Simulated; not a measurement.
# Ce2As2, r2SCAN: a self-consistent calculation at fixed positions

Program: an electronic-structure code (development build), plane waves with its own PAW datasets. The cell is strained, with displaced atoms. It was generated, and needn't be a real material.

## Input

Lengths are in Å, energies in eV and positions fractional. Keys for the starting density, mixing and convergence are left out.

```yaml
crystal:
  lattice:
    - [-3.063533, -5.0e-05, 3.06549]
    - [3.066267, -8.5e-05, 3.068224]
    - [-3.5e-05, 6.125509, -0.000134]
  atoms:
    - { symbol: Ce, position: [0.993773, 0.995122, 0.043752] }
    - { symbol: Ce, position: [0.517678, 0.55021, 0.539022] }
    - { symbol: As, position: [0.96376, 0.945638, 0.481904] }
    - { symbol: As, position: [0.527792, 0.531112, 0.99559] }
kpoints:
  mp_grid: { grid: [4, 4, 3], shift: [0.5, 0.5, 0.0] }
magnetization:
  spin_polarized: false
scf:
  occupations: { method: gaussian, width: 0.1588 }
  lower_state_search: standard
hamiltonian:
  pseudopotentials: { kind: paw }
  xc: r2scan
basis:
  ecutwfc: 500
```

## Result

- Free energy: -22913.7810 eV per cell, -5728.4453 eV per atom (its zero depends on the PAW datasets)
- Energy extrapolated to zero smearing: -22913.6916 eV per cell
- Valence electrons: 54
- k-points at the start of the run: 24
- Spin: not polarised

Electrons near each atom are the smooth valence density's integral over a sphere (radii in Å: Ce 1.40, As 1.40). The spheres may overlap, only waves up to 11 Å⁻¹ are summed, and the values aren't ionic charges.

| Atom | Electrons |
|---|---|
| Ce 1 | 9.28 |
| Ce 2 | 9.32 |
| As 3 | 14.35 |
| As 4 | 14.23 |

Long-wave Fourier components of the smooth valence density, as the integral over the cell of the density times exp(-iG·r), in electrons:

| h k l | d, Å | Re | Im |
|---|---|---|---|
| 0 0 1 | 6.125 | 0.02 | -1.44 |
| 0 1 0 | 4.338 | -0.12 | 9.08 |
| 1 0 0 | 4.334 | -0.10 | 6.07 |
| 0 1 -1 | 3.540 | -10.6 | 1.30 |
| 0 1 1 | 3.540 | -10.6 | -7.61 |
| 1 0 -1 | 3.538 | -10.9 | 3.57 |
| 1 0 1 | 3.538 | -10.6 | -5.53 |
| 1 1 0 | 3.067 | 27.1 | 0.24 |
| 1 -1 0 | 3.065 | 29.8 | 0.03 |
| 0 0 2 | 3.063 | 28.3 | -1.70 |
| 1 1 -1 | 2.742 | 0.10 | -5.87 |
| 1 1 1 | 2.742 | 2.33 | -7.58 |
| 1 -1 1 | 2.741 | -0.19 | -0.39 |
| 1 -1 -1 | 2.741 | 0.43 | 1.50 |

This state isn't known to be the ground state. Spin polarisation was switched off, and a magnetic state may lie much lower.
